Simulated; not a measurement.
# Na4Cu4O4, PBE: a self-consistent calculation at fixed positions

Program: an electronic-structure code (development build), plane waves with its own PAW datasets. The cell is a slab in vacuum. It was generated, and needn't be a real material.

## Input

Lengths are in Å, energies in eV and positions fractional. Keys for the starting density, mixing and convergence are left out.

```yaml
crystal:
  lattice:
    - [6.85575, 0.0, 0.0]
    - [1.402036, -4.143899, 0.0]
    - [0.0, 0.0, 20.20380493]
  atoms:
    - { symbol: Na, position: [0.151723, 0.676235, 0.39364982] }
    - { symbol: Na, position: [0.111209, 0.65901, 0.60635018] }
    - { symbol: Na, position: [0.784233, 0.344856, 0.60533106] }
    - { symbol: Na, position: [0.825656, 0.321734, 0.39504391] }
    - { symbol: Cu, position: [0.486571, 0.992449, 0.40280322] }
    - { symbol: Cu, position: [0.160945, 0.157796, 0.49976195] }
    - { symbol: Cu, position: [0.453176, 0.000853, 0.59783626] }
    - { symbol: Cu, position: [0.776086, 0.847486, 0.50162281] }
    - { symbol: O, position: [0.75941, 0.849857, 0.5956891] }
    - { symbol: O, position: [0.794995, 0.837285, 0.40468821] }
    - { symbol: O, position: [0.183476, 0.171222, 0.40324432] }
    - { symbol: O, position: [0.144584, 0.138385, 0.597175] }
kpoints:
  mp_grid: { grid: [3, 4, 1], shift: [0.5, 0.0, 0.0] }
magnetization:
  spin_polarized: false
scf:
  occupations: { method: fermi_dirac }
hamiltonian:
  pseudopotentials: { kind: paw }
  xc: pbe
basis:
  ecutwfc: 420
efield:
  axis: 3
  dipole_correction: true
```

## Result

- Free energy: -34716.0515 eV per cell, -2893.0043 eV per atom (its zero depends on the PAW datasets)
- Energy extrapolated to zero smearing: -34716.0512 eV per cell
- Valence electrons: 136
- k-points at the start of the run: 7
- Spin: not polarised

Electrons near each atom are the smooth valence density's integral over a sphere (radii in Å: Na 1.40, Cu 1.40, O 0.95). The spheres may overlap, only waves up to 11 Å⁻¹ are summed, and the values aren't ionic charges.

| Atom | Electrons |
|---|---|
| Na 1 | 8.49 |
| Na 2 | 8.50 |
| Na 3 | 8.48 |
| Na 4 | 8.49 |
| Cu 5 | 18.49 |
| Cu 6 | 18.57 |
| Cu 7 | 18.46 |
| Cu 8 | 18.67 |
| O 9 | 5.62 |
| O 10 | 5.60 |
| O 11 | 5.61 |
| O 12 | 5.59 |

Long-wave Fourier components of the smooth valence density, as its integral over the cell times exp(-iG·r), in electrons:

| h k l | d, Å | Re | Im |
|---|---|---|---|
| 0 0 1 | 20.204 | -116 | 0.27 |
| 0 0 2 | 10.102 | 66.2 | -0.40 |
| 0 0 3 | 6.735 | -7.20 | 0.36 |
| 1 0 0 | 6.494 | 2.01 | 0.64 |
| 1 0 1 | 6.183 | -3.34 | -0.92 |
| 1 0 -1 | 6.183 | -3.46 | -1.07 |
| 1 0 2 | 5.463 | 7.03 | 1.74 |
| 1 0 -2 | 5.463 | 7.23 | 2.05 |
| 0 0 4 | 5.051 | -36.7 | -0.23 |
| 1 0 3 | 4.675 | -12.0 | -2.68 |
| 1 0 -3 | 4.675 | -12.2 | -3.15 |
| 1 1 0 | 4.148 | -48.4 | -9.70 |
| 0 1 0 | 4.144 | 48.1 | 0.54 |
| 1 1 1 | 4.063 | 44.4 | 8.50 |

This state isn't known to be the ground state.
